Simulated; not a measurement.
# Pd2Ge2Lu, a composed functional: a self-consistent calculation at fixed positions

Program: an electronic-structure code (development build), plane waves with its own PAW datasets. The cell is a known structure type with other elements put in, at an estimated volume. It was generated, and needn't be a real material.

## Input

Lengths are in Å, energies in eV and positions fractional. Keys for the starting density, mixing and convergence are left out.

```yaml
crystal:
  lattice:
    - [0.0, 4.148909, 0.0]
    - [4.148909, 0.0, 0.0]
    - [2.074454, 2.074454, -4.997157]
  atoms:
    - { symbol: Pd, position: [0.75, 0.25, 0.5] }
    - { symbol: Pd, position: [0.25, 0.75, 0.5] }
    - { symbol: Ge, position: [0.375, 0.375, 0.25] }
    - { symbol: Ge, position: [0.625, 0.625, 0.75] }
    - { symbol: Lu, position: [0.0, 0.0, 0.0] }
kpoints:
  mp_grid: { grid: [5, 5, 4], shift: [0.0, 0.0, 0.5] }
magnetization:
  spin_polarized: false
scf:
  occupations: { method: fermi_dirac }
  lower_state_search: "off"
hamiltonian:
  pseudopotentials: { kind: paw }
  xc: { exchange: pbe, correlation: lda }
basis:
  ecutwfc: 420
```

## Result

- Free energy: -37527.9652 eV per cell, -7505.5930 eV per atom (its zero depends on the PAW datasets)
- Energy extrapolated to zero smearing: -37527.9296 eV per cell
- Valence electrons: 89
- k-points at the start of the run: 30
- Spin: not polarised

Electrons near each atom are the smooth valence density's integral over a sphere (radii in Å: Pd 1.40, Ge 1.40, Lu 1.40). The spheres may overlap, only waves up to 11 Å⁻¹ are summed, and the values aren't ionic charges.

| Atom | Electrons |
|---|---|
| Pd 1 | 17.75 |
| Pd 2 | 17.75 |
| Ge 3 | 13.48 |
| Ge 4 | 13.48 |
| Lu 5 | 22.80 |

Long-wave Fourier components of the smooth valence density, as its integral over the cell times exp(-iG·r), in electrons:

| h k l | d, Å | Re | Im |
|---|---|---|---|
| 0 0 1 | 4.997 | -9.22 | 0.00 |
| 0 1 0 | 3.832 | 3.86 | 0.00 |
| 0 1 1 | 3.832 | 3.86 | 0.00 |
| 1 0 0 | 3.832 | 3.86 | 0.00 |
| 1 0 1 | 3.832 | 3.86 | 0.00 |
| 1 1 1 | 2.934 | 13.1 | 0.00 |
| 1 -1 0 | 2.934 | 13.1 | 0.00 |
| 0 1 2 | 2.598 | 28.2 | 0.00 |
| 0 1 -1 | 2.598 | 28.2 | 0.00 |
| 1 0 2 | 2.598 | 28.2 | 0.00 |
| 1 0 -1 | 2.598 | 28.2 | 0.00 |
| 1 1 0 | 2.530 | 35.4 | 0.00 |
| 1 1 2 | 2.530 | 35.4 | 0.00 |
| 1 -1 1 | 2.530 | 35.4 | 0.00 |

This state isn't known to be the ground state.
